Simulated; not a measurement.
# Br4Nd4Se4, PBE: a self-consistent calculation at fixed positions

Program: an electronic-structure code (development build), plane waves with its own PAW datasets. The cell is a known structure type with other elements put in, then strained and with its atoms displaced. It was generated, and needn't be a real material.

## Input

Lengths are in Å, energies in eV and positions fractional. Keys for the starting density, mixing and convergence are left out.

```yaml
crystal:
  lattice:
    - [7.011812, 0.04091, -0.042906]
    - [-1.08563, 6.962651, 0.105176]
    - [-0.043586, 0.101608, 6.977844]
  atoms:
    - { symbol: Br, position: [0.082314, 0.297225, 0.106928] }
    - { symbol: Br, position: [0.908957, 0.208628, 0.611885] }
    - { symbol: Br, position: [0.908389, 0.719869, 0.885296] }
    - { symbol: Br, position: [0.081017, 0.787632, 0.365527] }
    - { symbol: Nd, position: [0.327388, 0.215641, 0.454354] }
    - { symbol: Nd, position: [0.685315, 0.301158, 0.965282] }
    - { symbol: Nd, position: [0.682206, 0.787683, 0.531266] }
    - { symbol: Nd, position: [0.313384, 0.717335, 0.029436] }
    - { symbol: Se, position: [0.541439, 0.995862, 0.224385] }
    - { symbol: Se, position: [0.436743, 0.492335, 0.735216] }
    - { symbol: Se, position: [0.440359, 0.99122, 0.778613] }
    - { symbol: Se, position: [0.549755, 0.537571, 0.282657] }
kpoints:
  mp_grid: { grid: [3, 3, 3], shift: [0.0, 0.0, 0.0] }
magnetization:
  spin_polarized: false
scf:
  occupations: { method: fermi_dirac }
  lower_state_search: "off"
hamiltonian:
  pseudopotentials: { kind: paw }
  xc: pbe
basis:
  ecutwfc: 420
```

## Result

- Free energy: -62347.6148 eV per cell, -5195.6346 eV per atom (its zero depends on the PAW datasets)
- Energy extrapolated to zero smearing: -62346.3322 eV per cell
- Valence electrons: 148
- k-points at the start of the run: 14
- Spin: not polarised

Electrons near each atom are the smooth valence density's integral over a sphere (radii in Å: Br 1.40, Nd 1.40, Se 1.40). The spheres may overlap, only waves up to 11 Å⁻¹ are summed, and the values aren't ionic charges.

| Atom | Electrons |
|---|---|
| Br 1 | 6.12 |
| Br 2 | 6.08 |
| Br 3 | 6.11 |
| Br 4 | 6.10 |
| Nd 5 | 11.50 |
| Nd 6 | 11.50 |
| Nd 7 | 11.58 |
| Nd 8 | 11.61 |
| Se 9 | 15.24 |
| Se 10 | 15.20 |
| Se 11 | 15.21 |
| Se 12 | 15.27 |

Long-wave Fourier components of the smooth valence density, as its integral over the cell times exp(-iG·r), in electrons:

| h k l | d, Å | Re | Im |
|---|---|---|---|
| 0 0 1 | 6.975 | 1.48 | -0.81 |
| 0 1 0 | 6.967 | -0.36 | 4.48 |
| 1 0 0 | 6.934 | -54.9 | -1.91 |
| 1 -1 0 | 5.325 | 0.29 | 2.17 |
| 0 1 1 | 5.002 | -1.39 | -0.65 |
| 1 0 -1 | 4.937 | -2.14 | -2.21 |
| 1 0 1 | 4.898 | 3.66 | -1.04 |
| 0 1 -1 | 4.860 | -7.58 | 1.06 |
| 1 1 0 | 4.587 | -1.37 | -3.52 |
| 1 -1 -1 | 4.291 | -33.2 | -0.66 |
| 1 -1 1 | 4.176 | -30.2 | -1.58 |
| 1 1 1 | 3.857 | 13.5 | 1.44 |
| 1 1 -1 | 3.808 | 19.1 | -3.45 |
| 0 0 2 | 3.488 | -16.2 | 4.83 |

This state isn't known to be the ground state.
